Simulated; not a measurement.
# Se6Au6, a composed functional: a self-consistent calculation at fixed positions

Program: an electronic-structure code (development build), plane waves with its own PAW datasets. The cell is a slab in vacuum. It was generated, and needn't be a real material.

## Input

Lengths are in Å, energies in eV and positions fractional. Keys for the starting density, mixing and convergence are left out.

```yaml
crystal:
  lattice:
    - [6.037805, 0.0, 0.0]
    - [1.133168, -4.158763, 0.0]
    - [0.0, 0.0, 25.78486736]
  atoms:
    - { symbol: Se, position: [0.301859, 0.15115, 0.37037956] }
    - { symbol: Se, position: [0.368424, 0.663946, 0.50426609] }
    - { symbol: Se, position: [0.384555, 0.275012, 0.62145884] }
    - { symbol: Se, position: [0.763617, 0.630831, 0.32965072] }
    - { symbol: Se, position: [0.791251, 0.171864, 0.46545052] }
    - { symbol: Se, position: [0.852339, 0.778372, 0.58645104] }
    - { symbol: Au, position: [0.559225, 0.687031, 0.41293188] }
    - { symbol: Au, position: [0.647619, 0.222311, 0.54541774] }
    - { symbol: Au, position: [0.656899, 0.845121, 0.67034928] }
    - { symbol: Au, position: [0.070971, 0.886048, 0.3545061] }
    - { symbol: Au, position: [0.103657, 0.439992, 0.48081464] }
    - { symbol: Au, position: [0.155969, 0.99139, 0.60378965] }
kpoints:
  mp_grid: { grid: [3, 4, 1], shift: [0.5, 0.0, 0.0] }
magnetization:
  spin_polarized: false
scf:
  occupations: { method: methfessel_paxton, width: 0.1441 }
  lower_state_search: "off"
hamiltonian:
  pseudopotentials: { kind: paw }
  xc: { exchange: { rpw86: 0.48, rpbe: 0.52 }, correlation: lyp }
efield:
  axis: 3
  dipole_correction: true
basis:
  ecutwfc: 420
```

## Result

- Free energy: -112005.1547 eV per cell, -9333.7629 eV per atom (its zero depends on the PAW datasets)
- Energy extrapolated to zero smearing: -112005.1511 eV per cell
- Valence electrons: 210
- k-points at the start of the run: 7
- Spin: not polarised

Electrons near each atom are the smooth valence density's integral over a sphere (radii in Å: Se 1.40, Au 1.40). The spheres may overlap, only waves up to 11 Å⁻¹ are summed, and the values aren't ionic charges.

| Atom | Electrons |
|---|---|
| Se 1 | 15.58 |
| Se 2 | 15.51 |
| Se 3 | 15.58 |
| Se 4 | 14.95 |
| Se 5 | 15.34 |
| Se 6 | 15.54 |
| Au 7 | 17.96 |
| Au 8 | 18.39 |
| Au 9 | 17.81 |
| Au 10 | 18.21 |
| Au 11 | 18.10 |
| Au 12 | 18.27 |

Long-wave Fourier components of the smooth valence density, as the integral over the cell of the density times exp(-iG·r), in electrons:

| h k l | d, Å | Re | Im |
|---|---|---|---|
| 0 0 1 | 25.785 | -163 | -3.05 |
| 0 0 2 | 12.892 | 60.4 | 0.38 |
| 0 0 3 | 8.595 | 24.3 | 7.61 |
| 0 0 4 | 6.446 | -43.5 | -13.8 |
| 1 0 0 | 5.825 | -8.54 | 7.95 |
| 1 0 1 | 5.682 | 1.86 | -14.7 |
| 1 0 -1 | 5.682 | 11.0 | 9.59 |
| 1 0 2 | 5.309 | 2.91 | 4.39 |
| 1 0 -2 | 5.309 | -7.22 | -14.3 |
| 0 0 5 | 5.157 | 11.0 | 10.2 |
| 1 0 3 | 4.822 | -2.24 | 7.56 |
| 1 0 -3 | 4.822 | 0.43 | -5.76 |
| 1 0 4 | 4.322 | -0.79 | -5.60 |
| 1 0 -4 | 4.322 | 4.32 | 31.4 |

This state isn't known to be the ground state.
